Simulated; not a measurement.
# Cs2PdC2, PBE: a self-consistent calculation at fixed positions

Program: an electronic-structure code (development build), plane waves with its own PAW datasets. The cell is a slab in vacuum. It was generated, and needn't be a real material.

## Input

Lengths are in Å, energies in eV and positions fractional. Keys for the starting density, mixing and convergence are left out.

```yaml
crystal:
  lattice:
    - [7.539873, 0.0, 0.0]
    - [-1.947668, -5.169511, 0.0]
    - [0.0, 0.0, 15.108852]
  atoms:
    - { symbol: Cs, position: [0.917021, 0.535347, 0.186344] }
    - { symbol: Cs, position: [0.462843, 0.811913, 0.138535] }
    - { symbol: Pd, position: [0.912912, 0.051082, 0.04559] }
    - { symbol: C, position: [0.129377, 0.138745, 0.136946] }
    - { symbol: C, position: [0.255796, 0.204501, 0.194404] }
kpoints:
  mp_grid: { grid: [3, 4, 1], shift: [0.5, 0.5, 0.0] }
magnetization:
  spin_polarized: false
scf:
  occupations: { method: fermi_dirac }
  lower_state_search: "off"
hamiltonian:
  pseudopotentials: { kind: paw }
  xc: pbe
basis:
  ecutwfc: 420
```

## Result

- Free energy: -18813.3271 eV per cell, -3762.6654 eV per atom (its zero depends on the PAW datasets)
- Energy extrapolated to zero smearing: -18813.3267 eV per cell
- Valence electrons: 44
- k-points at the start of the run: 6
- Spin: not polarised

Electrons near each atom are the smooth valence density's integral over a sphere (radii in Å: Cs 1.40, Pd 1.40, C 1.06). The spheres may overlap, only waves up to 11 Å⁻¹ are summed, and the values aren't ionic charges.

| Atom | Electrons |
|---|---|
| Cs 1 | 6.69 |
| Cs 2 | 6.68 |
| Pd 3 | 17.22 |
| C 4 | 4.24 |
| C 5 | 4.13 |

Long-wave Fourier components of the smooth valence density, as its integral over the cell times exp(-iG·r), in electrons:

| h k l | d, Å | Re | Im |
|---|---|---|---|
| 0 0 1 | 15.109 | 29.7 | -26.1 |
| 0 0 2 | 7.554 | 4.23 | -27.8 |
| 1 0 0 | 7.056 | 16.0 | 3.80 |
| 1 0 1 | 6.393 | 11.8 | -0.62 |
| 1 0 -1 | 6.393 | 14.4 | 11.5 |
| 0 1 0 | 5.170 | 14.4 | -4.31 |
| 1 0 2 | 5.156 | 8.98 | 0.59 |
| 1 0 -2 | 5.156 | 7.74 | 15.5 |
| 1 -1 0 | 5.118 | 9.16 | 11.5 |
| 0 0 3 | 5.036 | -6.44 | -12.6 |
| 0 1 1 | 4.891 | 13.4 | -6.80 |
| 0 1 -1 | 4.891 | 16.1 | -0.31 |
| 1 -1 1 | 4.848 | 11.4 | 10.1 |
| 1 -1 -1 | 4.848 | 6.61 | 14.4 |

This state isn't known to be the ground state.
